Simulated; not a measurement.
# Ag9AuLu2, a composed functional: a self-consistent calculation at fixed positions

Program: an electronic-structure code (development build), plane waves with its own PAW datasets. The cell is a crystal's, with a point defect. It was generated, and needn't be a real material.

## Input

Lengths are in Å, energies in eV and positions fractional. Keys for the starting density, mixing and convergence are left out.

```yaml
crystal:
  lattice:
    - [5.698959, -0.06501, 0.150971]
    - [-2.90578, 4.79539, -0.033609]
    - [0.249367, 0.079871, 9.476897]
  atoms:
    - { symbol: Ag, position: [0.316095, 0.653943, 0.666883] }
    - { symbol: Ag, position: [0.71907, 0.346781, 0.135837] }
    - { symbol: Ag, position: [0.101016, 0.806008, 0.979834] }
    - { symbol: Ag, position: [0.323502, 0.118105, 0.43979] }
    - { symbol: Ag, position: [0.145266, 0.324578, 0.971079] }
    - { symbol: Au, position: [0.819647, 0.16213, 0.45919] }
    - { symbol: Ag, position: [0.653645, 0.82537, 0.926318] }
    - { symbol: Ag, position: [0.811138, 0.646518, 0.43067] }
    - { symbol: Ag, position: [0.960253, 0.962149, 0.207101] }
    - { symbol: Ag, position: [0.984129, 0.012366, 0.703586] }
    - { symbol: Lu, position: [0.351214, 0.702455, 0.243005] }
    - { symbol: Lu, position: [0.6372, 0.294654, 0.762864] }
kpoints:
  mp_grid: { grid: [4, 4, 2], shift: [0.5, 0.5, 0.0] }
magnetization:
  spin_polarized: false
scf:
  occupations: { method: fermi_dirac }
  lower_state_search: "off"
hamiltonian:
  pseudopotentials: { kind: paw }
  xc: { exchange: pbe, correlation: lyp }
basis:
  ecutwfc: 420
```

## Result

- Free energy: -110865.7076 eV per cell, -9238.8090 eV per atom (its zero depends on the PAW datasets)
- Energy extrapolated to zero smearing: -110865.6244 eV per cell
- Valence electrons: 240
- k-points at the start of the run: 16
- Spin: not polarised

Electrons near each atom are the smooth valence density's integral over a sphere (radii in Å: Ag 1.40, Au 1.40, Lu 1.40). The spheres may overlap, only waves up to 11 Å⁻¹ are summed, and the values aren't ionic charges.

| Atom | Electrons |
|---|---|
| Ag 1 | 17.91 |
| Ag 2 | 17.99 |
| Ag 3 | 18.18 |
| Ag 4 | 18.10 |
| Ag 5 | 18.12 |
| Au 6 | 17.83 |
| Ag 7 | 18.17 |
| Ag 8 | 18.13 |
| Ag 9 | 18.21 |
| Ag 10 | 18.10 |
| Lu 11 | 22.67 |
| Lu 12 | 22.64 |

Long-wave Fourier components of the smooth valence density, as its integral over the cell times exp(-iG·r), in electrons:

| h k l | d, Å | Re | Im |
|---|---|---|---|
| 0 0 1 | 9.466 | 6.78 | -3.37 |
| 1 -1 0 | 4.938 | 2.33 | 1.62 |
| 1 0 0 | 4.835 | 14.9 | 11.3 |
| 0 1 0 | 4.761 | 17.2 | 6.12 |
| 0 0 2 | 4.733 | -3.14 | 8.08 |
| 1 -1 1 | 4.445 | -2.95 | 12.6 |
| 1 0 1 | 4.404 | 4.36 | -11.1 |
| 1 -1 -1 | 4.314 | 4.72 | 6.92 |
| 0 1 1 | 4.285 | 7.81 | 9.86 |
| 0 1 -1 | 4.223 | -22.7 | 9.76 |
| 1 0 -1 | 4.214 | 11.4 | 1.27 |
| 1 -1 2 | 3.481 | 17.0 | 3.50 |
| 1 0 2 | 3.478 | 11.7 | -6.38 |
| 0 1 2 | 3.388 | 1.68 | 0.64 |

This state isn't known to be the ground state.
